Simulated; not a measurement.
# Sb2I6, r2SCAN: a self-consistent calculation at fixed positions

Program: an electronic-structure code (development build), plane waves with its own PAW datasets. The cell is disordered. It was generated, and needn't be a real material.

## Input

Lengths are in Å, energies in eV and positions fractional. Keys for the starting density, mixing and convergence are left out.

```yaml
crystal:
  lattice:
    - [7.235855, 0.081113, 0.634469]
    - [0.273317, 7.375217, 0.975606]
    - [-0.618015, 0.419651, 6.815853]
  atoms:
    - { symbol: Sb, position: [0.875415, 0.321059, 0.033379] }
    - { symbol: Sb, position: [0.230752, 0.71883, 0.91172] }
    - { symbol: I, position: [0.80361, 0.961595, 0.714665] }
    - { symbol: I, position: [0.20332, 0.971954, 0.403851] }
    - { symbol: I, position: [0.156459, 0.449641, 0.510524] }
    - { symbol: I, position: [0.397731, 0.172793, 0.935944] }
    - { symbol: I, position: [0.655494, 0.434412, 0.545072] }
    - { symbol: I, position: [0.737212, 0.863306, 0.233105] }
kpoints:
  mp_grid: { grid: [3, 3, 3], shift: [0.0, 0.0, 0.5] }
magnetization:
  spin_polarized: false
scf:
  occupations: { method: fermi_dirac }
  lower_state_search: "off"
hamiltonian:
  pseudopotentials: { kind: paw }
  xc: r2scan
basis:
  ecutwfc: 500
```

## Result

- Free energy: -58161.2869 eV per cell, -7270.1609 eV per atom (its zero depends on the PAW datasets)
- Energy extrapolated to zero smearing: -58161.1029 eV per cell
- Valence electrons: 132
- k-points at the start of the run: 14
- Spin: not polarised

Electrons near each atom are the smooth valence density's integral over a sphere (radii in Å: Sb 1.40, I 1.40). The spheres may overlap, only waves up to 11 Å⁻¹ are summed, and the values aren't ionic charges.

| Atom | Electrons |
|---|---|
| Sb 1 | 12.61 |
| Sb 2 | 12.60 |
| I 3 | 14.91 |
| I 4 | 14.93 |
| I 5 | 14.93 |
| I 6 | 14.93 |
| I 7 | 14.92 |
| I 8 | 14.93 |

Long-wave Fourier components of the smooth valence density, as the integral over the cell of the density times exp(-iG·r), in electrons:

| h k l | d, Å | Re | Im |
|---|---|---|---|
| 0 1 0 | 7.299 | 10.3 | -5.46 |
| 1 0 0 | 7.251 | 6.94 | 1.98 |
| 0 0 1 | 6.734 | -6.07 | 6.37 |
| 0 1 1 | 5.491 | 18.4 | -9.82 |
| 1 1 0 | 5.307 | -0.20 | 9.34 |
| 1 -1 0 | 4.995 | -3.15 | -1.43 |
| 1 0 -1 | 4.968 | -7.50 | 4.22 |
| 1 0 1 | 4.901 | -3.09 | -3.04 |
| 0 1 -1 | 4.542 | 3.98 | 1.79 |
| 1 1 1 | 4.452 | -21.2 | 15.0 |
| 1 -1 -1 | 4.306 | -17.6 | 6.89 |
| 1 1 -1 | 3.933 | 10.7 | -6.45 |
| 1 -1 1 | 3.770 | -17.6 | -3.55 |
| 0 2 0 | 3.649 | 14.7 | 30.8 |

This state isn't known to be the ground state.
